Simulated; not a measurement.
# LaN3O6, a composed functional: a self-consistent calculation at fixed positions

Program: an electronic-structure code (development build), plane waves with its own PAW datasets. The cell is a crystal's, with a point defect. It was generated, and needn't be a real material.

## Input

Lengths are in Å, energies in eV and positions fractional. Keys for the starting density, mixing and convergence are left out.

```yaml
crystal:
  lattice:
    - [5.222224, 3.044268, 1.527233]
    - [-5.281157, 3.209792, 1.384706]
    - [0.113882, -6.190941, 1.314187]
  atoms:
    - { symbol: La, position: [0.268296, 0.286201, 0.295455] }
    - { symbol: "N", position: [0.565699, 0.155414, 0.152528] }
    - { symbol: O, position: [0.157572, 0.558625, 0.143853] }
    - { symbol: O, position: [0.151183, 0.164395, 0.547225] }
    - { symbol: O, position: [0.598232, 0.864809, 0.849419] }
    - { symbol: O, position: [0.859659, 0.589654, 0.83369] }
    - { symbol: O, position: [0.856006, 0.869608, 0.610823] }
    - { symbol: "N", position: [0.404291, 0.873096, 0.853738] }
    - { symbol: O, position: [0.897891, 0.437405, 0.884209] }
    - { symbol: "N", position: [0.916799, 0.896642, 0.438425] }
kpoints:
  mp_grid: { grid: [5, 5, 5], shift: [0.0, 0.0, 0.0] }
magnetization:
  spin_polarized: false
scf:
  occupations: { method: fermi_dirac, width: 0.0629 }
  lower_state_search: "off"
hamiltonian:
  pseudopotentials: { kind: paw }
  xc: { exchange: slater, correlation: pbe }
basis:
  ecutwfc: 420
```

## Result

- Free energy: -10386.4123 eV per cell, -1038.6412 eV per atom (its zero depends on the PAW datasets)
- Energy extrapolated to zero smearing: -10386.3752 eV per cell
- Valence electrons: 62
- k-points at the start of the run: 63
- Spin: not polarised

Electrons near each atom are the smooth valence density's integral over a sphere (radii in Å: La 1.40, N 1.02, O 0.95). The spheres may overlap, only waves up to 11 Å⁻¹ are summed, and the values aren't ionic charges.

| Atom | Electrons |
|---|---|
| La 1 | 8.15 |
| N 2 | 5.07 |
| O 3 | 5.91 |
| O 4 | 5.89 |
| O 5 | 6.00 |
| O 6 | 6.00 |
| O 7 | 5.71 |
| N 8 | 5.86 |
| O 9 | 6.42 |
| N 10 | 5.58 |

Long-wave Fourier components of the smooth valence density, as its integral over the cell times exp(-iG·r), in electrons:

| h k l | d, Å | Re | Im |
|---|---|---|---|
| 0 1 -1 | 5.419 | 3.85 | 0.74 |
| 1 0 -1 | 5.270 | 7.07 | 1.23 |
| 1 -1 0 | 5.248 | 3.82 | 1.57 |
| 1 0 0 | 3.883 | 7.27 | 1.01 |
| 0 1 0 | 3.831 | 2.36 | 1.90 |
| 0 0 1 | 3.803 | 2.83 | 5.00 |
| 1 1 -1 | 3.177 | -19.1 | 1.07 |
| 1 -1 1 | 3.136 | -20.0 | -2.05 |
| 1 1 -2 | 3.104 | -8.90 | 5.87 |
| 1 -2 1 | 3.090 | -8.36 | 3.70 |
| 1 -1 -1 | 3.026 | -20.9 | 2.24 |
| 2 -1 -1 | 3.007 | -11.1 | -1.54 |
| 0 2 -1 | 2.719 | 13.6 | -4.76 |
| 2 0 -1 | 2.717 | 12.7 | -4.29 |

This state isn't known to be the ground state.
